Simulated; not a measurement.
# BiKO6Li6, PBEsol: a self-consistent calculation at fixed positions

Program: an electronic-structure code (development build), plane waves with its own PAW datasets. The cell matches entry 1559515 of the Crystallography Open Database, at 1.016 times its volume per atom.

## Input

Lengths are in Å, energies in eV and positions fractional. Keys for the starting density, mixing and convergence are left out.

```yaml
crystal:
  lattice:
    - [4.230834, 2.442673, 2.444523]
    - [-4.230834, 2.442673, 2.444523]
    - [0.0, -4.885346, 2.444523]
  atoms:
    - { symbol: Bi, position: [0.0, 0.0, 0.0] }
    - { symbol: K, position: [0.5, 0.5, 0.5] }
    - { symbol: O, position: [0.2781, 0.9103, 0.2781] }
    - { symbol: O, position: [0.2781, 0.2781, 0.9103] }
    - { symbol: O, position: [0.9103, 0.2781, 0.2781] }
    - { symbol: O, position: [0.7219, 0.0897, 0.7219] }
    - { symbol: O, position: [0.0897, 0.7219, 0.7219] }
    - { symbol: O, position: [0.7219, 0.7219, 0.0897] }
    - { symbol: Li, position: [0.6549, 0.3451, 0.0] }
    - { symbol: Li, position: [0.0, 0.6549, 0.3451] }
    - { symbol: Li, position: [0.3451, 0.0, 0.6549] }
    - { symbol: Li, position: [0.3451, 0.6549, 0.0] }
    - { symbol: Li, position: [0.0, 0.3451, 0.6549] }
    - { symbol: Li, position: [0.6549, 0.0, 0.3451] }
kpoints:
  mp_grid: { grid: [4, 4, 4], shift: [0.0, 0.0, 0.0] }
magnetization:
  spin_polarized: false
scf:
  occupations: { method: fermi_dirac }
  lower_state_search: "off"
hamiltonian:
  pseudopotentials: { kind: paw }
  xc: pbesol
basis:
  ecutwfc: 420
```

## Result

- Free energy: -18350.0005 eV per cell, -1310.7143 eV per atom (its zero depends on the PAW datasets)
- Energy extrapolated to zero smearing: -18350.0004 eV per cell
- Valence electrons: 78
- k-points at the start of the run: 13
- Spin: not polarised

Electrons near each atom are the smooth valence density's integral over a sphere (radii in Å: Bi 1.40, K 1.40, O 0.95, Li 1.40). The spheres may overlap, only waves up to 11 Å⁻¹ are summed, and the values aren't ionic charges.

| Atom | Electrons |
|---|---|
| Bi 1 | 13.13 |
| K 2 | 7.85 |
| O 3 | 5.66 |
| O 4 | 5.66 |
| O 5 | 5.66 |
| O 6 | 5.66 |
| O 7 | 5.66 |
| O 8 | 5.66 |
| Li 9 | 3.74 |
| Li 10 | 3.74 |
| Li 11 | 3.74 |
| Li 12 | 3.74 |
| Li 13 | 3.74 |
| Li 14 | 3.74 |

Long-wave Fourier components of the smooth valence density, as its integral over the cell times exp(-iG·r), in electrons:

| h k l | d, Å | Re | Im |
|---|---|---|---|
| 0 0 1 | 5.184 | 9.41 | 0.00 |
| 1 0 0 | 5.184 | 9.41 | 0.00 |
| 0 1 0 | 5.184 | 9.41 | 0.00 |
| 1 0 -1 | 4.231 | 6.28 | 0.00 |
| 0 1 -1 | 4.231 | 6.28 | 0.00 |
| 1 -1 0 | 4.231 | 6.28 | 0.00 |
| 0 1 1 | 3.279 | 11.6 | 0.00 |
| 1 0 1 | 3.279 | 11.6 | 0.00 |
| 1 1 0 | 3.279 | 11.6 | 0.00 |
| 1 -1 1 | 3.278 | 14.5 | 0.00 |
| 1 -1 -1 | 3.278 | 14.5 | 0.00 |
| 1 1 -1 | 3.278 | 14.5 | 0.00 |
| 0 0 2 | 2.592 | 0.07 | 0.00 |
| 2 0 0 | 2.592 | 0.07 | 0.00 |

This state isn't known to be the ground state.
